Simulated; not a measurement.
# Sr2Ni2O4, r2SCAN +U: a self-consistent calculation at fixed positions

Program: an electronic-structure code (development build), plane waves with its own PAW datasets. The cell matches entry 2002309 of the Crystallography Open Database, at 0.984 times its volume per atom.

## Input

Lengths are in Å, energies in eV and positions fractional. Keys for the starting density, mixing and convergence are left out.

```yaml
crystal:
  lattice:
    - [1.78069211, 8.13618662, 0.0]
    - [1.78069211, -8.13618662, 0.0]
    - [0.0, 0.0, -3.89355465]
  atoms:
    - { symbol: Sr, position: [0.331, 0.669, 0.75] }
    - { symbol: Sr, position: [0.669, 0.331, 0.25] }
    - { symbol: Ni, position: [0.061, 0.939, 0.75] }
    - { symbol: Ni, position: [0.939, 0.061, 0.25] }
    - { symbol: O, position: [0.945, 0.055, 0.75] }
    - { symbol: O, position: [0.055, 0.945, 0.25] }
    - { symbol: O, position: [0.181, 0.819, 0.75] }
    - { symbol: O, position: [0.819, 0.181, 0.25] }
kpoints:
  mp_grid: { grid: [5, 5, 5], shift: [0.0, 0.0, 0.0] }
magnetization:
  spin_polarized: true
scf:
  occupations: { method: fermi_dirac }
hamiltonian:
  pseudopotentials: { kind: paw }
  xc: r2scan
  hubbard:
    projectors: all-electron-ortho-atomic
    sites: [{ species: Ni, l: d, u_eff: 5.45 }]
basis:
  ecutwfc: 500
```

## Result

- Free energy: -21078.1821 eV per cell, -2634.7728 eV per atom (its zero depends on the PAW datasets)
- Energy extrapolated to zero smearing: -21078.1821 eV per cell
- Valence electrons: 80
- k-points at the start of the run: 27
- Spin: collinear
- Total spin moment of the cell: about 4.0 μB

Electrons near each atom are the smooth valence density's integral over a sphere (radii in Å: Sr 1.40, Ni 1.38, O 0.95). The spheres may overlap, only waves up to 11 Å⁻¹ are summed, and the values aren't ionic charges. The spin moments are the program's own, from other spheres that don't overlap.

| Atom | Electrons | Spin moment, μB |
|---|---|---|
| Sr 1 | 8.13 | 0.00 |
| Sr 2 | 8.13 | 0.00 |
| Ni 3 | 17.96 | 1.67 |
| Ni 4 | 17.96 | 1.67 |
| O 5 | 5.79 | 0.14 |
| O 6 | 5.79 | 0.14 |
| O 7 | 5.70 | 0.07 |
| O 8 | 5.70 | 0.07 |

Long-wave Fourier components of the smooth valence density, as its integral over the cell times exp(-iG·r), in electrons:

| h k l | d, Å | Re | Im |
|---|---|---|---|
| 1 -1 0 | 8.136 | 16.9 | 0.00 |
| 2 -2 0 | 4.068 | -4.25 | 0.00 |
| 1 -1 1 | 3.512 | 11.7 | 0.00 |
| 1 -1 -1 | 3.512 | -11.7 | 0.00 |
| 0 1 0 | 3.479 | 34.7 | 0.00 |
| 1 0 0 | 3.479 | 34.7 | 0.00 |
| 1 -2 0 | 2.977 | 15.9 | 0.00 |
| 2 -1 0 | 2.977 | 15.9 | 0.00 |
| 2 -2 1 | 2.813 | 16.4 | 0.00 |
| 2 -2 -1 | 2.813 | -16.4 | 0.00 |
| 3 -3 0 | 2.712 | -5.59 | 0.00 |
| 0 1 1 | 2.594 | -20.8 | 0.00 |
| 0 1 -1 | 2.594 | 20.8 | 0.00 |
| 1 0 1 | 2.594 | 20.8 | 0.00 |

This state isn't known to be the ground state.
